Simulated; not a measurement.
# Li2CaF8Hf, r2SCAN: a self-consistent calculation at fixed positions

Program: an electronic-structure code (development build), plane waves with its own PAW datasets. The cell is strained, with displaced atoms. It was generated, and needn't be a real material.

## Input

Lengths are in Å, energies in eV and positions fractional. Keys for the starting density, mixing and convergence are left out.

```yaml
crystal:
  lattice:
    - [0.037605, 5.070947, 0.012071]
    - [4.924838, 0.037605, -0.088655]
    - [2.572587, 2.541836, -5.103858]
  atoms:
    - { symbol: Li, position: [0.503027, 0.514831, 0.973014] }
    - { symbol: Ca, position: [0.016062, 0.004536, 0.971472] }
    - { symbol: F, position: [0.544664, 0.643468, 0.211874] }
    - { symbol: F, position: [0.290443, 0.725771, 0.850678] }
    - { symbol: F, position: [0.212844, 0.119792, 0.174384] }
    - { symbol: F, position: [0.871219, 0.445267, 0.832199] }
    - { symbol: F, position: [0.020338, 0.673341, 0.304631] }
    - { symbol: F, position: [0.381626, 0.383687, 0.642581] }
    - { symbol: F, position: [0.634569, 0.062048, 0.367735] }
    - { symbol: F, position: [0.992949, 0.980206, 0.619886] }
    - { symbol: Hf, position: [0.269625, 0.757138, 0.480642] }
    - { symbol: Li, position: [0.768603, 0.250174, 0.512984] }
kpoints:
  mp_grid: { grid: [4, 4, 4], shift: [0.5, 0.0, 0.5] }
magnetization:
  spin_polarized: false
scf:
  occupations: { method: fermi_dirac, width: 0.1202 }
  lower_state_search: "off"
hamiltonian:
  pseudopotentials: { kind: paw }
  xc: r2scan
basis:
  ecutwfc: 500
```

## Result

- Free energy: -24463.5642 eV per cell, -2038.6303 eV per atom (its zero depends on the PAW datasets)
- Energy extrapolated to zero smearing: -24463.5642 eV per cell
- Valence electrons: 98
- k-points at the start of the run: 32
- Spin: not polarised

Electrons near each atom are the smooth valence density's integral over a sphere (radii in Å: Li 1.40, Ca 1.40, F 0.96, Hf 1.40). The spheres may overlap, only waves up to 11 Å⁻¹ are summed, and the values aren't ionic charges.

| Atom | Electrons |
|---|---|
| Li 1 | 4.50 |
| Ca 2 | 8.94 |
| F 3 | 6.82 |
| F 4 | 6.83 |
| F 5 | 6.83 |
| F 6 | 6.80 |
| F 7 | 6.84 |
| F 8 | 6.88 |
| F 9 | 6.78 |
| F 10 | 6.87 |
| Hf 11 | 24.62 |
| Li 12 | 3.69 |

Long-wave Fourier components of the smooth valence density, as its integral over the cell times exp(-iG·r), in electrons:

| h k l | d, Å | Re | Im |
|---|---|---|---|
| 0 0 1 | 5.063 | -17.7 | -3.37 |
| 1 0 0 | 4.543 | 4.72 | -25.5 |
| 1 0 1 | 4.524 | 7.29 | 19.8 |
| 0 1 1 | 4.491 | 3.79 | -21.3 |
| 0 1 0 | 4.365 | 4.16 | 23.1 |
| 1 1 1 | 3.559 | -14.2 | -4.15 |
| 1 -1 0 | 3.505 | -10.3 | -1.40 |
| 1 1 2 | 2.943 | 23.6 | 2.60 |
| 1 -1 -1 | 2.922 | 21.9 | -3.27 |
| 1 1 0 | 2.881 | 30.4 | -2.73 |
| 1 -1 1 | 2.843 | 19.0 | -1.06 |
| 0 1 2 | 2.832 | -2.39 | 6.06 |
| 1 0 -1 | 2.817 | 4.29 | 5.32 |
| 1 0 2 | 2.803 | -3.08 | -10.0 |

This state isn't known to be the ground state.
